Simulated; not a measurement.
# PbGeS3Li2, PBEsol: a self-consistent calculation at fixed positions

Program: an electronic-structure code (development build), plane waves with its own PAW datasets. The cell is a crystal's, with a point defect. It was generated, and needn't be a real material.

## Input

Lengths are in Å, energies in eV and positions fractional. Keys for the starting density, mixing and convergence are left out.

```yaml
crystal:
  lattice:
    - [-3.228699, 3.22977, 3.840379]
    - [3.22717, -3.228783, 3.838264]
    - [3.228171, 3.228254, -3.839549]
  atoms:
    - { symbol: Pb, position: [0.989023, 0.999367, 0.992341] }
    - { symbol: Ge, position: [0.495946, 0.494317, 0.987909] }
    - { symbol: S, position: [0.460247, 0.468774, 0.604418] }
    - { symbol: S, position: [0.532002, 0.146593, 0.007761] }
    - { symbol: S, position: [0.864542, 0.869718, 0.389485] }
    - { symbol: Li, position: [0.74217, 0.242379, 0.493427] }
    - { symbol: Li, position: [0.248509, 0.742275, 0.490113] }
kpoints:
  mp_grid: { grid: [4, 4, 4], shift: [0.5, 0.5, 0.5] }
magnetization:
  spin_polarized: false
scf:
  occupations: { method: fermi_dirac }
  lower_state_search: "off"
hamiltonian:
  pseudopotentials: { kind: paw }
  xc: pbesol
basis:
  ecutwfc: 420
```

## Result

- Free energy: -19073.1908 eV per cell, -2724.7415 eV per atom (its zero depends on the PAW datasets)
- Energy extrapolated to zero smearing: -19073.1817 eV per cell
- Valence electrons: 52
- k-points at the start of the run: 32
- Spin: not polarised

Electrons near each atom are the smooth valence density's integral over a sphere (radii in Å: Pb 1.40, Ge 1.40, S 1.32, Li 1.40). The spheres may overlap, only waves up to 11 Å⁻¹ are summed, and the values aren't ionic charges.

| Atom | Electrons |
|---|---|
| Pb 1 | 11.80 |
| Ge 2 | 13.34 |
| S 3 | 5.42 |
| S 4 | 5.39 |
| S 5 | 5.34 |
| Li 6 | 2.78 |
| Li 7 | 2.71 |

Long-wave Fourier components of the smooth valence density, as its integral over the cell times exp(-iG·r), in electrons:

| h k l | d, Å | Re | Im |
|---|---|---|---|
| 1 0 0 | 4.943 | -7.14 | 3.53 |
| 1 0 -1 | 4.942 | -7.22 | 4.25 |
| 0 1 -1 | 4.942 | 0.16 | -0.62 |
| 0 1 0 | 4.940 | 0.20 | -1.56 |
| 1 -1 0 | 4.566 | 22.7 | -1.75 |
| 0 0 1 | 4.565 | 14.9 | 0.79 |
| 1 1 -1 | 3.839 | 10.3 | -3.04 |
| 1 -1 1 | 3.229 | 14.6 | -0.32 |
| 1 -1 -1 | 3.228 | 14.9 | -3.03 |
| 2 0 -1 | 2.939 | 20.3 | -4.82 |
| 1 1 -2 | 2.938 | 21.1 | 4.45 |
| 1 1 0 | 2.938 | 21.4 | 7.48 |
| 0 2 -1 | 2.938 | 17.2 | -6.96 |
| 2 -1 0 | 2.704 | -1.01 | 2.76 |

This state isn't known to be the ground state.
